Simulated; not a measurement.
# Sc10Pt6, RPBE: a self-consistent calculation at fixed positions

Program: an electronic-structure code (development build), plane waves with its own PAW datasets. The cell is a known structure type with other elements put in, at an estimated volume. It was generated, and needn't be a real material.

## Input

Lengths are in Å, energies in eV and positions fractional. Keys for the starting density, mixing and convergence are left out.

```yaml
crystal:
  lattice:
    - [7.982012, 0.0, 0.0]
    - [-3.991006, 6.912627, 0.0]
    - [0.0, 0.0, 5.729412]
  atoms:
    - { symbol: Sc, position: [0.24, 0.0, 0.25] }
    - { symbol: Sc, position: [0.24, 0.24, 0.75] }
    - { symbol: Sc, position: [0.0, 0.24, 0.25] }
    - { symbol: Sc, position: [0.76, 0.0, 0.75] }
    - { symbol: Sc, position: [0.76, 0.76, 0.25] }
    - { symbol: Sc, position: [0.0, 0.76, 0.75] }
    - { symbol: Pt, position: [0.606, 0.0, 0.25] }
    - { symbol: Pt, position: [0.606, 0.606, 0.75] }
    - { symbol: Pt, position: [0.0, 0.606, 0.25] }
    - { symbol: Pt, position: [0.394, 0.0, 0.75] }
    - { symbol: Pt, position: [0.394, 0.394, 0.25] }
    - { symbol: Pt, position: [0.0, 0.394, 0.75] }
    - { symbol: Sc, position: [0.3333, 0.6667, 0.0] }
    - { symbol: Sc, position: [0.6666, 0.3333, 0.5] }
    - { symbol: Sc, position: [0.6667, 0.3333, 0.0] }
    - { symbol: Sc, position: [0.3334, 0.6667, 0.5] }
kpoints:
  mp_grid: { grid: [3, 3, 3], shift: [0.0, 0.0, 0.0] }
magnetization:
  spin_polarized: false
scf:
  occupations: { method: methfessel_paxton, width: 0.0116 }
  lower_state_search: "off"
hamiltonian:
  pseudopotentials: { kind: paw }
  xc: rpbe
basis:
  ecutwfc: 420
```

## Result

- Free energy: -96638.1395 eV per cell, -6039.8837 eV per atom (its zero depends on the PAW datasets)
- Energy extrapolated to zero smearing: -96638.1392 eV per cell
- Valence electrons: 218
- k-points at the start of the run: 10
- Spin: not polarised

Electrons near each atom are the smooth valence density's integral over a sphere (radii in Å: Sc 1.40, Pt 1.40). The spheres may overlap, only waves up to 11 Å⁻¹ are summed, and the values aren't ionic charges.

| Atom | Electrons |
|---|---|
| Sc 1 | 9.50 |
| Sc 2 | 9.50 |
| Sc 3 | 9.50 |
| Sc 4 | 9.50 |
| Sc 5 | 9.50 |
| Sc 6 | 9.50 |
| Pt 7 | 17.05 |
| Pt 8 | 17.05 |
| Pt 9 | 17.05 |
| Pt 10 | 17.05 |
| Pt 11 | 17.05 |
| Pt 12 | 17.05 |
| Sc 13 | 9.70 |
| Sc 14 | 9.70 |
| Sc 15 | 9.70 |
| Sc 16 | 9.70 |

Long-wave Fourier components of the smooth valence density, as its integral over the cell times exp(-iG·r), in electrons:

| h k l | d, Å | Re | Im |
|---|---|---|---|
| 0 1 0 | 6.913 | -16.2 | 0.00 |
| 1 0 0 | 6.913 | -16.2 | 0.00 |
| 1 -1 0 | 6.913 | -16.2 | 0.00 |
| 1 1 0 | 3.991 | -18.2 | 0.00 |
| 1 -2 0 | 3.991 | -18.2 | 0.00 |
| 2 -1 0 | 3.991 | -18.2 | 0.00 |
| 0 2 0 | 3.456 | 8.01 | 0.00 |
| 2 0 0 | 3.456 | 8.03 | 0.00 |
| 2 -2 0 | 3.456 | 8.03 | 0.00 |
| 1 1 1 | 3.275 | 26.6 | 0.00 |
| 1 1 -1 | 3.275 | -26.6 | 0.00 |
| 1 -2 1 | 3.275 | 26.6 | 0.00 |
| 1 -2 -1 | 3.275 | -26.6 | 0.00 |
| 2 -1 1 | 3.275 | -26.6 | 0.00 |

This state isn't known to be the ground state.
